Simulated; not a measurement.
# O6Cr2, r2SCAN +U with spin-orbit coupling: a self-consistent calculation at fixed positions

Program: an electronic-structure code (development build), plane waves with its own PAW datasets. The cell is strained, with displaced atoms. It was generated, and needn't be a real material.

## Input

Lengths are in Å, energies in eV and positions fractional. Keys for the starting density, mixing and convergence are left out.

```yaml
crystal:
  lattice:
    - [2.40095488, 4.28208335, -0.08503232]
    - [2.33210866, -4.24355296, -0.0710353]
    - [0.18715731, 0.00939405, -5.81344657]
  atoms:
    - { symbol: O, position: [0.11881975, 0.44093474, 0.7553377] }
    - { symbol: O, position: [0.44075102, 0.14163358, 0.22265259] }
    - { symbol: Cr, position: [0.88036037, 0.08047202, 0.73775379], spin: 3, spin_axis: [0.03218, 0.00162, -0.99948] }
    - { symbol: Cr, position: [0.08140363, 0.88028608, 0.26275559], spin: 3, spin_axis: [0.03218, 0.00162, -0.99948] }
    - { symbol: O, position: [0.86297294, 0.87327537, 0.99854032] }
    - { symbol: O, position: [0.88971707, 0.88615104, 0.48857683] }
    - { symbol: O, position: [0.64272952, 0.18510971, 0.77395874] }
    - { symbol: O, position: [0.21137244, 0.65725819, 0.23058339] }
kpoints:
  mp_grid: { grid: [4, 5, 3], shift: [0.0, 0.5, 0.0] }
magnetization:
  noncollinear: true
  spin_orbit: true
scf:
  occupations: { method: cold, width: 0.1149 }
hamiltonian:
  pseudopotentials: { kind: paw_fr }
  xc: r2scan
  hubbard:
    projectors: all-electron-ortho-atomic
    sites: [{ species: Cr, l: d, u_eff: 4.02 }]
basis:
  ecutwfc: 500
```

## Result

- Free energy: -10158.0937 eV per cell, -1269.7617 eV per atom (its zero depends on the PAW datasets)
- Energy extrapolated to zero smearing: -10158.0937 eV per cell
- Valence electrons: 64
- k-points at the start of the run: 60
- Spin: spinor wavefunctions
- Total spin moment of the cell: about (0.0, 0.0, 0.0) μB

Electrons near each atom are the smooth valence density's integral over a sphere (radii in Å: O 0.95, Cr 1.40). The spheres may overlap, only waves up to 11 Å⁻¹ are summed, and the values aren't ionic charges. The spin moments are the program's own, under a smooth weight round each atom that overlaps its neighbours', so an atom can show some of a neighbour's spin and they needn't add up to the total.

| Atom | Electrons | Spin moment (x, y, z), μB |
|---|---|---|
| O 1 | 5.81 | 0.00, 0.00, 0.00 |
| O 2 | 5.76 | 0.00, 0.00, 0.01 |
| Cr 3 | 17.14 | 0.00, 0.00, 0.00 |
| Cr 4 | 17.24 | 0.00, 0.00, -0.02 |
| O 5 | 5.69 | 0.00, 0.00, 0.00 |
| O 6 | 5.93 | 0.00, 0.00, 0.00 |
| O 7 | 5.81 | 0.00, 0.00, 0.00 |
| O 8 | 5.78 | 0.00, 0.00, 0.01 |

Eigenvalues of the Hubbard occupation matrices (spin and orbital together):

- Cr 3 3d: 0.38 0.38 0.41 0.41 0.42 0.42 0.45 0.45 0.49 0.49
- Cr 4 3d: 0.37 0.38 0.41 0.41 0.42 0.42 0.44 0.46 0.49 0.49

Long-wave Fourier components of the smooth valence density, as the integral over the cell of the density times exp(-iG·r), in electrons:

| h k l | d, Å | Re | Im |
|---|---|---|---|
| 0 0 1 | 5.804 | 0.88 | -0.32 |
| 1 -1 0 | 4.262 | 3.33 | 0.31 |
| 1 0 0 | 4.161 | 21.6 | 2.94 |
| 0 1 0 | 4.105 | 22.3 | 2.92 |
| 1 0 1 | 3.480 | -21.0 | 2.27 |
| 0 1 1 | 3.442 | 16.9 | -2.47 |
| 1 -1 1 | 3.439 | -26.7 | -1.15 |
| 1 -1 -1 | 3.432 | 22.6 | 0.83 |
| 1 0 -1 | 3.292 | 15.0 | -2.08 |
| 0 1 -1 | 3.267 | -18.7 | 1.01 |
| 0 0 2 | 2.902 | -25.6 | -0.11 |
| 2 -1 0 | 2.453 | 4.41 | 13.6 |
| 1 0 2 | 2.449 | -6.21 | 9.63 |
| 0 1 2 | 2.434 | -6.12 | 8.36 |

This state isn't known to be the ground state.
